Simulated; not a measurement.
# Na2Ge4In2K3Rb, a composed functional: a self-consistent calculation at fixed positions

Program: an electronic-structure code (development build), plane waves with its own PAW datasets. The cell is a crystal's, with a point defect. It was generated, and needn't be a real material.

## Input

Lengths are in Å, energies in eV and positions fractional. Keys for the starting density, mixing and convergence are left out.

```yaml
crystal:
  lattice:
    - [-0.033447, -0.125793, 6.686873]
    - [7.072445, -0.00198, -0.033388]
    - [3.55071, 7.950799, -3.501894]
  atoms:
    - { symbol: Na, position: [0.273287, 0.981965, 0.026205] }
    - { symbol: Na, position: [0.766828, 0.983966, 0.014781] }
    - { symbol: Ge, position: [0.602897, 0.628507, 0.211442] }
    - { symbol: Ge, position: [0.418958, 0.354226, 0.808644] }
    - { symbol: Ge, position: [0.86018, 0.842226, 0.76793] }
    - { symbol: Ge, position: [0.08903, 0.220011, 0.188915] }
    - { symbol: In, position: [0.75564, 0.483281, 0.016336] }
    - { symbol: In, position: [0.242785, 0.535506, 0.988218] }
    - { symbol: K, position: [0.795008, 0.430069, 0.635353] }
    - { symbol: Rb, position: [0.192229, 0.553075, 0.361562] }
    - { symbol: K, position: [0.661641, 0.077999, 0.351784] }
    - { symbol: K, position: [0.325557, 0.937298, 0.625764] }
kpoints:
  mp_grid: { grid: [3, 3, 3], shift: [0.5, 0.0, 0.5] }
magnetization:
  spin_polarized: false
scf:
  occupations: { method: cold, width: 0.2747 }
  lower_state_search: "off"
hamiltonian:
  pseudopotentials: { kind: paw }
  xc: { exchange: { rpw86: 0.81, pbe: 0.19 }, correlation: vwn5 }
basis:
  ecutwfc: 420
```

## Result

- Free energy: -39882.7371 eV per cell, -3323.5614 eV per atom (its zero depends on the PAW datasets)
- Energy extrapolated to zero smearing: -39882.7449 eV per cell
- Valence electrons: 136
- k-points at the start of the run: 14
- Spin: not polarised

Electrons near each atom are the smooth valence density's integral over a sphere (radii in Å: Na 1.40, Ge 1.40, In 1.40, K 1.40, Rb 1.40). The spheres may overlap, only waves up to 11 Å⁻¹ are summed, and the values aren't ionic charges.

| Atom | Electrons |
|---|---|
| Na 1 | 8.33 |
| Na 2 | 8.34 |
| Ge 3 | 12.85 |
| Ge 4 | 12.77 |
| Ge 5 | 12.76 |
| Ge 6 | 12.95 |
| In 7 | 11.59 |
| In 8 | 11.49 |
| K 9 | 7.84 |
| Rb 10 | 7.49 |
| K 11 | 7.87 |
| K 12 | 7.85 |

Long-wave Fourier components of the smooth valence density, as its integral over the cell times exp(-iG·r), in electrons:

| h k l | d, Å | Re | Im |
|---|---|---|---|
| 0 0 1 | 7.885 | 34.0 | -2.78 |
| 0 1 0 | 6.455 | -13.3 | -1.20 |
| 0 1 1 | 6.451 | -13.9 | 2.81 |
| 1 0 -1 | 6.236 | 2.90 | 0.64 |
| 1 0 0 | 6.074 | -4.55 | 4.81 |
| 1 -1 -1 | 4.881 | -7.49 | -0.74 |
| 1 1 0 | 4.834 | -2.60 | -0.33 |
| 0 1 -1 | 4.221 | -2.89 | -4.38 |
| 0 1 2 | 4.217 | 0.99 | -2.74 |
| 1 0 -2 | 4.208 | -1.39 | 0.03 |
| 1 -1 -2 | 4.200 | -25.3 | -3.12 |
| 1 1 -1 | 4.172 | 27.0 | -2.04 |
| 1 -1 0 | 4.102 | 18.4 | 2.98 |
| 1 1 1 | 4.072 | -24.5 | 1.36 |

This state isn't known to be the ground state.
